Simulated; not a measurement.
# Gd2B4, PBE +U: a self-consistent calculation at fixed positions

Program: an electronic-structure code (development build), plane waves with its own PAW datasets. The cell is a known structure type with other elements put in, at an estimated volume. It was generated, and needn't be a real material.

## Input

Lengths are in Å, energies in eV and positions fractional. Keys for the starting density, mixing and convergence are left out.

```yaml
crystal:
  lattice:
    - [2.80604328, 5.61208656, 2.80604328]
    - [2.80604328, 0.0, 2.80604328]
    - [-2.80604328, 0.0, 2.80604328]
  atoms:
    - { symbol: Gd, position: [0.0, 0.0, 0.0] }
    - { symbol: Gd, position: [0.5, 0.0, 0.5] }
    - { symbol: B, position: [0.25, 0.25, 0.0] }
    - { symbol: B, position: [0.75, 0.25, 0.5] }
    - { symbol: B, position: [0.25, 0.75, 0.5] }
    - { symbol: B, position: [0.75, 0.75, 0.0] }
kpoints:
  mp_grid: { grid: [3, 6, 5], shift: [0.0, 0.0, 0.5] }
magnetization:
  spin_polarized: true
scf:
  occupations: { method: methfessel_paxton, width: 0.0371 }
hamiltonian:
  pseudopotentials: { kind: paw }
  xc: pbe
  hubbard:
    projectors: all-electron-ortho-atomic
    sites: [{ species: Gd, l: f, u_eff: 6.87 }]
basis:
  ecutwfc: 420
```

## Result

- Free energy: -19279.8641 eV per cell, -3213.3107 eV per atom (its zero depends on the PAW datasets)
- Energy extrapolated to zero smearing: -19279.8641 eV per cell
- Valence electrons: 48
- k-points at the start of the run: 46 (the crystal's symmetry wasn't imposed)
- Spin: collinear
- Total spin moment of the cell: about 0.0 μB

Electrons near each atom are the smooth valence density's integral over a sphere (radii in Å: Gd 1.40, B 1.15). The spheres may overlap, only waves up to 11 Å⁻¹ are summed, and the values aren't ionic charges. The spin moments are the program's own, from other spheres that don't overlap.

| Atom | Electrons | Spin moment, μB |
|---|---|---|
| Gd 1 | 16.22 | -6.92 |
| Gd 2 | 16.22 | 6.92 |
| B 3 | 2.52 | 0.02 |
| B 4 | 2.52 | -0.02 |
| B 5 | 2.52 | -0.02 |
| B 6 | 2.52 | 0.02 |

Long-wave Fourier components of the smooth valence density, as its integral over the cell times exp(-iG·r), in electrons:

| h k l | d, Å | Re | Im |
|---|---|---|---|
| 2 1 0 | 3.240 | 22.2 | 0.00 |
| 0 1 0 | 3.240 | 22.2 | 0.00 |
| 1 0 1 | 3.240 | 22.2 | 0.00 |
| 1 0 -1 | 3.240 | 22.2 | 0.00 |
| 1 1 1 | 2.806 | 15.0 | 0.00 |
| 1 1 -1 | 2.806 | 15.0 | 0.00 |
| 2 0 0 | 2.806 | 15.0 | 0.00 |
| 0 0 2 | 1.984 | 14.4 | 0.00 |
| 1 -1 1 | 1.984 | 14.4 | 0.00 |
| 1 -1 -1 | 1.984 | 14.4 | 0.00 |
| 2 2 0 | 1.984 | 14.4 | 0.00 |
| 3 1 1 | 1.984 | 14.4 | 0.00 |
| 3 1 -1 | 1.984 | 14.4 | 0.00 |
| 3 2 1 | 1.692 | 9.45 | 0.00 |

This state isn't known to be the ground state.
